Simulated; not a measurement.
# Sc4Ag4, r2SCAN: a self-consistent calculation at fixed positions

Program: an electronic-structure code (development build), plane waves with its own PAW datasets. The cell is disordered. It was generated, and needn't be a real material.

## Input

Lengths are in Å, energies in eV and positions fractional. Keys for the starting density, mixing and convergence are left out.

```yaml
crystal:
  lattice:
    - [6.235518, -0.611327, -0.184838]
    - [0.146855, 4.900419, 0.676756]
    - [-0.278272, 0.22551, 5.61132]
  atoms:
    - { symbol: Sc, position: [0.958409, 0.369247, 0.89011] }
    - { symbol: Sc, position: [0.713943, 0.865738, 0.806013] }
    - { symbol: Sc, position: [0.073848, 0.407238, 0.392986] }
    - { symbol: Sc, position: [0.513582, 0.385274, 0.618211] }
    - { symbol: Ag, position: [0.441235, 0.527713, 0.115864] }
    - { symbol: Ag, position: [0.767253, 0.807286, 0.314105] }
    - { symbol: Ag, position: [0.118736, 0.864591, 0.625084] }
    - { symbol: Ag, position: [0.32386, 0.039973, 0.005054] }
kpoints:
  mp_grid: { grid: [3, 4, 3], shift: [0.5, 0.5, 0.5] }
magnetization:
  spin_polarized: false
scf:
  occupations: { method: fermi_dirac, width: 0.059 }
  lower_state_search: "off"
hamiltonian:
  pseudopotentials: { kind: paw }
  xc: r2scan
basis:
  ecutwfc: 500
```

## Result

- Free energy: -38975.5468 eV per cell, -4871.9433 eV per atom (its zero depends on the PAW datasets)
- Energy extrapolated to zero smearing: -38975.5053 eV per cell
- Valence electrons: 120
- k-points at the start of the run: 18
- Spin: not polarised

Electrons near each atom are the smooth valence density's integral over a sphere (radii in Å: Sc 1.40, Ag 1.40). The spheres may overlap, only waves up to 11 Å⁻¹ are summed, and the values aren't ionic charges.

| Atom | Electrons |
|---|---|
| Sc 1 | 9.57 |
| Sc 2 | 9.63 |
| Sc 3 | 9.54 |
| Sc 4 | 9.54 |
| Ag 5 | 18.27 |
| Ag 6 | 18.18 |
| Ag 7 | 18.23 |
| Ag 8 | 18.18 |

Long-wave Fourier components of the smooth valence density, as the integral over the cell of the density times exp(-iG·r), in electrons:

| h k l | d, Å | Re | Im |
|---|---|---|---|
| 1 0 0 | 6.236 | -3.20 | -7.90 |
| 0 0 1 | 5.522 | 7.18 | -0.45 |
| 0 1 0 | 4.865 | 2.25 | 15.7 |
| 1 0 -1 | 4.289 | -26.6 | -19.6 |
| 0 1 1 | 4.003 | 7.11 | 2.40 |
| 1 0 1 | 3.995 | -14.3 | -0.23 |
| 1 -1 0 | 3.948 | 23.0 | -6.65 |
| 1 1 0 | 3.733 | -5.14 | 0.42 |
| 1 -1 -1 | 3.532 | -20.1 | 19.2 |
| 0 1 -1 | 3.377 | -3.94 | -21.6 |
| 1 1 1 | 3.226 | -3.30 | -4.91 |
| 2 0 0 | 3.118 | 0.01 | 3.13 |
| 1 1 -1 | 2.974 | -9.87 | -27.6 |
| 1 -1 1 | 2.965 | 12.5 | -10.1 |

This state isn't known to be the ground state.
